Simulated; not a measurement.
# Hg2Tb2Cs2Se6, PBE: a self-consistent calculation at fixed positions

Program: an electronic-structure code (development build), plane waves with its own PAW datasets. The cell is a slab in vacuum. It was generated, and needn't be a real material.

## Input

Lengths are in Å, energies in eV and positions fractional. Keys for the starting density, mixing and convergence are left out.

```yaml
crystal:
  lattice:
    - [4.360791, 0.0, 0.0]
    - [2.30612, 7.988695, 0.0]
    - [0.0, 0.0, 22.799967]
  atoms:
    - { symbol: Hg, position: [0.433361, 0.083507, 0.19961] }
    - { symbol: Hg, position: [0.429274, 0.864007, 0.438124] }
    - { symbol: Tb, position: [0.858156, 0.965136, 0.320456] }
    - { symbol: Tb, position: [0.992746, 0.971479, 0.0627] }
    - { symbol: Cs, position: [0.680539, 0.472257, 0.181783] }
    - { symbol: Cs, position: [0.179441, 0.454363, 0.447511] }
    - { symbol: Se, position: [0.238136, 0.230514, 0.280189] }
    - { symbol: Se, position: [0.633518, 0.751691, 0.044641] }
    - { symbol: Se, position: [0.451566, 0.758341, 0.351847] }
    - { symbol: Se, position: [0.344452, 0.240261, 0.111386] }
    - { symbol: Se, position: [0.031096, 0.857835, 0.183536] }
    - { symbol: Se, position: [0.80699, 0.084788, 0.43165] }
kpoints:
  mp_grid: { grid: [4, 3, 1], shift: [0.5, 0.0, 0.0] }
magnetization:
  spin_polarized: false
scf:
  occupations: { method: fermi_dirac }
  lower_state_search: "off"
hamiltonian:
  pseudopotentials: { kind: paw }
  xc: pbe
basis:
  ecutwfc: 420
```

## Result

- Free energy: -91668.4960 eV per cell, -7639.0413 eV per atom (its zero depends on the PAW datasets)
- Energy extrapolated to zero smearing: -91667.6247 eV per cell
- Valence electrons: 192
- k-points at the start of the run: 6
- Spin: not polarised

Electrons near each atom are the smooth valence density's integral over a sphere (radii in Å: Hg 1.40, Tb 1.40, Cs 1.40, Se 1.40). The spheres may overlap, only waves up to 11 Å⁻¹ are summed, and the values aren't ionic charges.

| Atom | Electrons |
|---|---|
| Hg 1 | 18.91 |
| Hg 2 | 18.84 |
| Tb 3 | 16.84 |
| Tb 4 | 16.74 |
| Cs 5 | 6.72 |
| Cs 6 | 6.68 |
| Se 7 | 15.23 |
| Se 8 | 14.93 |
| Se 9 | 15.50 |
| Se 10 | 15.12 |
| Se 11 | 14.93 |
| Se 12 | 15.01 |

Long-wave Fourier components of the smooth valence density, as its integral over the cell times exp(-iG·r), in electrons:

| h k l | d, Å | Re | Im |
|---|---|---|---|
| 0 0 1 | 22.800 | -0.49 | -126 |
| 0 0 2 | 11.400 | -2.79 | -0.57 |
| 0 1 0 | 7.989 | 73.8 | 12.4 |
| 0 0 3 | 7.600 | -3.88 | -48.5 |
| 0 1 1 | 7.539 | -3.88 | -53.8 |
| 0 1 -1 | 7.539 | -1.02 | 45.1 |
| 0 1 2 | 6.542 | -19.3 | 27.0 |
| 0 1 -2 | 6.542 | 13.2 | 18.4 |
| 0 0 4 | 5.700 | -9.57 | 7.43 |
| 0 1 3 | 5.506 | 24.9 | 4.35 |
| 0 1 -3 | 5.506 | -19.3 | 40.0 |
| 0 1 4 | 4.640 | 3.96 | -3.03 |
| 0 1 -4 | 4.640 | -7.73 | -8.08 |
| 0 0 5 | 4.560 | 7.53 | -29.5 |

This state isn't known to be the ground state.
